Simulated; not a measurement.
# Th2Cl8, a composed functional: a self-consistent calculation at fixed positions

Program: an electronic-structure code (development build), plane waves with its own PAW datasets. The cell is a known structure type with other elements put in, at an estimated volume. It was generated, and needn't be a real material.

## Input

Lengths are in Å, energies in eV and positions fractional. Keys for the starting density, mixing and convergence are left out.

```yaml
crystal:
  lattice:
    - [-4.193403, 4.193403, 3.778952]
    - [4.193403, -4.193403, 3.778952]
    - [4.193403, 4.193403, -3.778952]
  atoms:
    - { symbol: Th, position: [0.0, 0.0, 0.0] }
    - { symbol: Th, position: [0.75, 0.25, 0.5] }
    - { symbol: Cl, position: [0.2368, 0.9255, 0.3113] }
    - { symbol: Cl, position: [0.6755, 0.8642, 0.1887] }
    - { symbol: Cl, position: [0.6142, 0.9255, 0.6887] }
    - { symbol: Cl, position: [0.6755, 0.4868, 0.8113] }
    - { symbol: Cl, position: [0.5132, 0.3245, 0.1887] }
    - { symbol: Cl, position: [0.0745, 0.7632, 0.6887] }
    - { symbol: Cl, position: [0.1358, 0.3245, 0.8113] }
    - { symbol: Cl, position: [0.0745, 0.3858, 0.3113] }
kpoints:
  mp_grid: { grid: [3, 3, 3], shift: [0.0, 0.0, 0.0] }
magnetization:
  spin_polarized: false
scf:
  occupations: { method: tetrahedron }
  lower_state_search: "off"
hamiltonian:
  pseudopotentials: { kind: paw }
  xc: { exchange: r2scan, correlation: pbesol }
basis:
  ecutwfc: 500
```

## Result

- Free energy: -35238.5456 eV per cell, -3523.8546 eV per atom (its zero depends on the PAW datasets)
- Valence electrons: 80
- k-points at the start of the run: 6
- Spin: not polarised

Electrons near each atom are the smooth valence density's integral over a sphere (radii in Å: Th 1.40, Cl 1.28). The spheres may overlap, only waves up to 11 Å⁻¹ are summed, and the values aren't ionic charges.

| Atom | Electrons |
|---|---|
| Th 1 | 8.43 |
| Th 2 | 8.43 |
| Cl 3 | 6.31 |
| Cl 4 | 6.31 |
| Cl 5 | 6.31 |
| Cl 6 | 6.31 |
| Cl 7 | 6.31 |
| Cl 8 | 6.31 |
| Cl 9 | 6.31 |
| Cl 10 | 6.31 |

Long-wave Fourier components of the smooth valence density, as its integral over the cell times exp(-iG·r), in electrons:

| h k l | d, Å | Re | Im |
|---|---|---|---|
| 0 1 0 | 5.614 | 7.36 | -7.36 |
| 0 1 -1 | 5.614 | 7.36 | 7.36 |
| 1 0 0 | 5.614 | 7.36 | 7.36 |
| 1 0 -1 | 5.614 | 7.36 | -7.36 |
| 1 -1 -1 | 4.193 | 17.8 | 0.00 |
| 1 -1 1 | 4.193 | 17.8 | 0.00 |
| 0 1 1 | 3.360 | -2.08 | -2.08 |
| 1 -2 0 | 3.360 | -2.08 | 2.08 |
| 1 -2 1 | 3.360 | -2.08 | -2.08 |
| 2 -1 0 | 3.360 | -2.08 | 2.08 |
| 2 -1 -1 | 3.360 | -2.08 | -2.08 |
| 0 1 -2 | 3.360 | -2.08 | 2.08 |
| 1 0 1 | 3.360 | -2.08 | 2.08 |
| 1 0 -2 | 3.360 | -2.08 | -2.08 |

This state isn't known to be the ground state.
